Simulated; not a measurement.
# Ga4Ir2, RPBE: a self-consistent calculation at fixed positions

Program: an electronic-structure code (development build), plane waves with its own PAW datasets. The cell is a known structure type with other elements put in, at an estimated volume. It was generated, and needn't be a real material.

## Input

Lengths are in Å, energies in eV and positions fractional. Keys for the starting density, mixing and convergence are left out.

```yaml
crystal:
  lattice:
    - [5.821135, 0.0, 0.0]
    - [0.0, 3.590431, 0.0]
    - [0.0, 0.0, 5.069212]
  atoms:
    - { symbol: Ga, position: [0.059, 0.25, 0.639] }
    - { symbol: Ga, position: [0.441, 0.25, 0.639] }
    - { symbol: Ga, position: [0.559, 0.75, 0.361] }
    - { symbol: Ga, position: [0.941, 0.75, 0.361] }
    - { symbol: Ir, position: [0.25, 0.25, 0.1508] }
    - { symbol: Ir, position: [0.75, 0.75, 0.8492] }
kpoints:
  mp_grid: { grid: [3, 5, 4], shift: [0.5, 0.5, 0.5] }
magnetization:
  spin_polarized: false
scf:
  occupations: { method: fermi_dirac }
  lower_state_search: "off"
hamiltonian:
  pseudopotentials: { kind: paw }
  xc: rpbe
basis:
  ecutwfc: 420
```

## Result

- Free energy: -39049.8481 eV per cell, -6508.3080 eV per atom (its zero depends on the PAW datasets)
- Energy extrapolated to zero smearing: -39049.7747 eV per cell
- Valence electrons: 86
- k-points at the start of the run: 12
- Spin: not polarised

Electrons near each atom are the smooth valence density's integral over a sphere (radii in Å: Ga 1.40, Ir 1.40). The spheres may overlap, only waves up to 11 Å⁻¹ are summed, and the values aren't ionic charges.

| Atom | Electrons |
|---|---|
| Ga 1 | 12.40 |
| Ga 2 | 12.40 |
| Ga 3 | 12.40 |
| Ga 4 | 12.40 |
| Ir 5 | 15.71 |
| Ir 6 | 15.71 |

Long-wave Fourier components of the smooth valence density, as its integral over the cell times exp(-iG·r), in electrons:

| h k l | d, Å | Re | Im |
|---|---|---|---|
| 0 0 1 | 5.069 | -12.4 | 0.00 |
| 1 0 1 | 3.823 | -8.40 | 0.00 |
| 1 0 -1 | 3.823 | 8.40 | 0.00 |
| 1 1 0 | 3.056 | -33.5 | 0.00 |
| 1 -1 0 | 3.056 | 33.5 | 0.00 |
| 0 1 1 | 2.930 | 11.6 | 0.00 |
| 0 1 -1 | 2.930 | -11.6 | 0.00 |
| 2 0 0 | 2.911 | 6.94 | 0.00 |
| 1 1 1 | 2.617 | -2.00 | 0.00 |
| 1 1 -1 | 2.617 | -2.00 | 0.00 |
| 1 -1 1 | 2.617 | 2.00 | 0.00 |
| 1 -1 -1 | 2.617 | 2.00 | 0.00 |
| 0 0 2 | 2.535 | -11.1 | 0.00 |
| 2 0 1 | 2.524 | -24.9 | 0.00 |

This state isn't known to be the ground state.
